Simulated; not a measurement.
# BiRbF6, LDA: a self-consistent calculation at fixed positions

Program: an electronic-structure code (development build), plane waves with its own PAW datasets. The cell is strained, with displaced atoms. It was generated, and needn't be a real material.

## Input

Lengths are in Å, energies in eV and positions fractional. Keys for the starting density, mixing and convergence are left out.

```yaml
crystal:
  lattice:
    - [3.727664, 2.227548, 2.69892]
    - [-3.812324, 2.263385, 2.792721]
    - [-0.011294, -4.144328, 2.452379]
  atoms:
    - { symbol: Bi, position: [0.991374, 0.005571, 0.99974] }
    - { symbol: Rb, position: [0.498793, 0.500644, 0.496933] }
    - { symbol: F, position: [0.718076, 0.780698, 0.099139] }
    - { symbol: F, position: [0.107171, 0.715276, 0.784663] }
    - { symbol: F, position: [0.784439, 0.100404, 0.716881] }
    - { symbol: F, position: [0.286054, 0.217444, 0.901337] }
    - { symbol: F, position: [0.895451, 0.286089, 0.21474] }
    - { symbol: F, position: [0.207715, 0.902893, 0.27484] }
kpoints:
  mp_grid: { grid: [4, 4, 4], shift: [0.0, 0.5, 0.5] }
magnetization:
  spin_polarized: false
scf:
  occupations: { method: fermi_dirac, width: 0.0557 }
  lower_state_search: "off"
hamiltonian:
  pseudopotentials: { kind: paw }
  xc: lda
basis:
  ecutwfc: 420
```

## Result

- Free energy: -20017.4730 eV per cell, -2502.1841 eV per atom (its zero depends on the PAW datasets)
- Energy extrapolated to zero smearing: -20017.4730 eV per cell
- Valence electrons: 66
- k-points at the start of the run: 32
- Spin: not polarised

Electrons near each atom are the smooth valence density's integral over a sphere (radii in Å: Bi 1.40, Rb 1.40, F 0.96). The spheres may overlap, only waves up to 11 Å⁻¹ are summed, and the values aren't ionic charges.

| Atom | Electrons |
|---|---|
| Bi 1 | 14.85 |
| Rb 2 | 7.44 |
| F 3 | 6.75 |
| F 4 | 6.74 |
| F 5 | 6.85 |
| F 6 | 6.73 |
| F 7 | 6.79 |
| F 8 | 6.84 |

Long-wave Fourier components of the smooth valence density, as its integral over the cell times exp(-iG·r), in electrons:

| h k l | d, Å | Re | Im |
|---|---|---|---|
| 0 1 0 | 5.201 | 15.0 | -0.43 |
| 1 0 0 | 5.070 | 15.2 | 0.54 |
| 0 0 1 | 4.761 | 15.5 | -0.16 |
| 1 -1 0 | 3.769 | 11.9 | 0.54 |
| 0 1 -1 | 3.713 | 11.8 | -0.24 |
| 1 0 -1 | 3.688 | 11.2 | 0.54 |
| 1 1 0 | 3.506 | 16.0 | 0.34 |
| 0 1 1 | 3.340 | 15.1 | -0.08 |
| 1 0 1 | 3.287 | 15.1 | -0.11 |
| 1 1 -1 | 3.051 | 11.0 | 0.04 |
| 1 -1 -1 | 2.967 | 11.2 | 0.76 |
| 1 -1 1 | 2.943 | 9.78 | -0.22 |
| 1 1 1 | 2.639 | -20.9 | -0.10 |
| 0 2 0 | 2.600 | -5.06 | -0.58 |

This state isn't known to be the ground state.
